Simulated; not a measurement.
# PtCoO2, PBEsol: a self-consistent calculation at fixed positions

Program: an electronic-structure code (development build), plane waves with its own PAW datasets. The cell is a known structure type with other elements put in, then strained and with its atoms displaced. It was generated, and needn't be a real material.

## Input

Lengths are in Å, energies in eV and positions fractional. Keys for the starting density, mixing and convergence are left out.

```yaml
crystal:
  lattice:
    - [1.425122, 2.459801, -0.00313]
    - [-1.436412, 2.466319, -0.002307]
    - [0.002039, -1.648615, 5.999066]
  atoms:
    - { symbol: Pt, position: [0.882916, 0.976309, 0.983475] }
    - { symbol: Co, position: [0.516476, 0.605149, 0.528706] }
    - { symbol: O, position: [0.027484, 0.118174, 0.336305] }
    - { symbol: O, position: [0.944507, 0.942136, 0.68276] }
kpoints:
  mp_grid: { grid: [7, 7, 3], shift: [0.5, 0.0, 0.5] }
magnetization:
  spin_polarized: false
scf:
  occupations: { method: fermi_dirac }
  lower_state_search: "off"
hamiltonian:
  pseudopotentials: { kind: paw }
  xc: pbesol
basis:
  ecutwfc: 420
```

## Result

- Free energy: -18595.4275 eV per cell, -4648.8569 eV per atom (its zero depends on the PAW datasets)
- Energy extrapolated to zero smearing: -18595.3866 eV per cell
- Valence electrons: 47
- k-points at the start of the run: 74
- Spin: not polarised

Electrons near each atom are the smooth valence density's integral over a sphere (radii in Å: Pt 1.40, Co 1.39, O 0.95). The spheres may overlap, only waves up to 11 Å⁻¹ are summed, and the values aren't ionic charges.

| Atom | Electrons |
|---|---|
| Pt 1 | 17.12 |
| Co 2 | 17.89 |
| O 3 | 5.63 |
| O 4 | 5.81 |

Long-wave Fourier components of the smooth valence density, as its integral over the cell times exp(-iG·r), in electrons:

| h k l | d, Å | Re | Im |
|---|---|---|---|
| 0 0 1 | 5.997 | -4.81 | 4.65 |
| 0 0 2 | 2.999 | 17.4 | -1.52 |
| 0 1 0 | 2.456 | 5.95 | 6.92 |
| 1 0 0 | 2.446 | 2.40 | 7.51 |
| 1 1 -1 | 2.441 | -0.77 | 12.0 |
| 0 1 -1 | 2.390 | 18.5 | -4.76 |
| 1 0 -1 | 2.382 | 16.0 | 5.48 |
| 1 1 0 | 2.374 | 18.0 | -1.71 |
| 0 1 1 | 2.171 | 8.31 | -4.41 |
| 1 0 1 | 2.163 | 10.1 | 2.33 |
| 1 1 -2 | 2.162 | 8.63 | 0.43 |
| 0 1 -2 | 2.042 | -8.22 | 2.85 |
| 1 0 -2 | 2.038 | -8.16 | -0.10 |
| 1 1 1 | 2.030 | -7.85 | 14.3 |

This state isn't known to be the ground state.
